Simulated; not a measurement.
# GaSc3C, PBE with spin-orbit coupling: a self-consistent calculation at fixed positions

Program: an electronic-structure code (development build), plane waves with its own PAW datasets. The cell is a known structure type with other elements put in, at an estimated volume. It was generated, and needn't be a real material.

## Input

Lengths are in Å, energies in eV and positions fractional. Keys for the starting density, mixing and convergence are left out.

```yaml
crystal:
  lattice:
    - [4.316976, 0.0, 0.0]
    - [0.0, 4.316976, 0.0]
    - [0.0, 0.0, 4.316976]
  atoms:
    - { symbol: Ga, position: [0.0, 0.0, 0.0] }
    - { symbol: Sc, position: [0.0, 0.5, 0.5] }
    - { symbol: Sc, position: [0.5, 0.0, 0.5] }
    - { symbol: Sc, position: [0.5, 0.5, 0.0] }
    - { symbol: C, position: [0.5, 0.5, 0.5] }
kpoints:
  mp_grid: { grid: [4, 4, 4], shift: [0.0, 0.0, 0.0] }
magnetization:
  noncollinear: true
  spin_orbit: true
scf:
  occupations: { method: fermi_dirac }
hamiltonian:
  pseudopotentials: { kind: paw_fr }
  xc: pbe
basis:
  ecutwfc: 420
```

## Result

- Free energy: -10444.6536 eV per cell, -2088.9307 eV per atom (its zero depends on the PAW datasets)
- Energy extrapolated to zero smearing: -10444.6310 eV per cell
- Valence electrons: 50
- k-points at the start of the run: 10
- Spin: spinor wavefunctions, with every site's spin moment under 0.01 μB

Electrons near each atom are the smooth valence density's integral over a sphere (radii in Å: Ga 1.40, Sc 1.40, C 1.06). The spheres may overlap, only waves up to 11 Å⁻¹ are summed, and the values aren't ionic charges.

| Atom | Electrons |
|---|---|
| Ga 1 | 12.16 |
| Sc 2 | 9.88 |
| Sc 3 | 9.88 |
| Sc 4 | 9.88 |
| C 5 | 4.04 |

Long-wave Fourier components of the smooth valence density, as its integral over the cell times exp(-iG·r), in electrons:

| h k l | d, Å | Re | Im |
|---|---|---|---|
| 0 0 1 | 4.317 | -0.63 | 0.00 |
| 0 1 0 | 4.317 | -0.63 | 0.00 |
| 1 0 0 | 4.317 | -0.63 | 0.00 |
| 0 1 1 | 3.053 | 5.39 | 0.00 |
| 0 1 -1 | 3.053 | 5.39 | 0.00 |
| 1 0 1 | 3.053 | 5.39 | 0.00 |
| 1 0 -1 | 3.053 | 5.39 | 0.00 |
| 1 1 0 | 3.053 | 5.39 | 0.00 |
| 1 -1 0 | 3.053 | 5.39 | 0.00 |
| 1 1 1 | 2.492 | 22.1 | 0.00 |
| 1 1 -1 | 2.492 | 22.1 | 0.00 |
| 1 -1 1 | 2.492 | 22.1 | 0.00 |
| 1 -1 -1 | 2.492 | 22.1 | 0.00 |
| 0 0 2 | 2.159 | 22.3 | 0.00 |

This state isn't known to be the ground state.
